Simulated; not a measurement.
# Sc2, PBE: a self-consistent calculation at fixed positions

Program: an electronic-structure code (development build), plane waves with its own PAW datasets. The cell is a known structure type with other elements put in, then strained and with its atoms displaced. It was generated, and needn't be a real material.

## Input

Lengths are in Å, energies in eV and positions fractional. Keys for the starting density, mixing and convergence are left out.

```yaml
crystal:
  lattice:
    - [1.612393, 2.870913, -0.132931]
    - [-1.53447, 2.825925, -0.029913]
    - [-0.162045, -0.147889, 5.338907]
  atoms:
    - { symbol: Sc, position: [0.380925, 0.345184, 0.26118] }
    - { symbol: Sc, position: [0.733831, 0.701643, 0.748573] }
kpoints:
  mp_grid: { grid: [6, 7, 4], shift: [0.0, 0.0, 0.5] }
magnetization:
  spin_polarized: false
scf:
  occupations: { method: fermi_dirac }
  lower_state_search: "off"
hamiltonian:
  pseudopotentials: { kind: paw }
  xc: pbe
basis:
  ecutwfc: 420
```

## Result

- Free energy: -4271.5808 eV per cell, -2135.7904 eV per atom (its zero depends on the PAW datasets)
- Energy extrapolated to zero smearing: -4271.5172 eV per cell
- Valence electrons: 22
- k-points at the start of the run: 84
- Spin: not polarised

Electrons near each atom are the smooth valence density's integral over a sphere (radii in Å: Sc 1.40). The spheres may overlap, only waves up to 11 Å⁻¹ are summed, and the values aren't ionic charges.

| Atom | Electrons |
|---|---|
| Sc 1 | 9.52 |
| Sc 2 | 9.52 |

Long-wave Fourier components of the smooth valence density, as its integral over the cell times exp(-iG·r), in electrons:

| h k l | d, Å | Re | Im |
|---|---|---|---|
| 0 0 1 | 5.325 | -0.72 | 0.02 |
| 1 1 0 | 2.844 | -6.37 | 3.54 |
| 1 0 0 | 2.780 | -4.89 | 1.84 |
| 0 1 0 | 2.721 | -4.97 | 0.74 |
| 0 0 2 | 2.662 | -11.2 | 0.69 |
| 1 1 -1 | 2.568 | -7.38 | 3.81 |
| 1 0 -1 | 2.551 | 9.31 | -3.19 |
| 1 1 1 | 2.454 | 7.28 | -4.35 |
| 0 1 1 | 2.450 | -9.01 | 1.62 |
| 0 1 -1 | 2.397 | 9.25 | -1.08 |
| 1 0 1 | 2.386 | -8.20 | 3.38 |
| 1 0 -2 | 2.006 | 3.05 | -0.94 |
| 1 1 -2 | 1.999 | 5.06 | -2.42 |
| 0 1 2 | 1.929 | 3.92 | -0.83 |

This state isn't known to be the ground state.
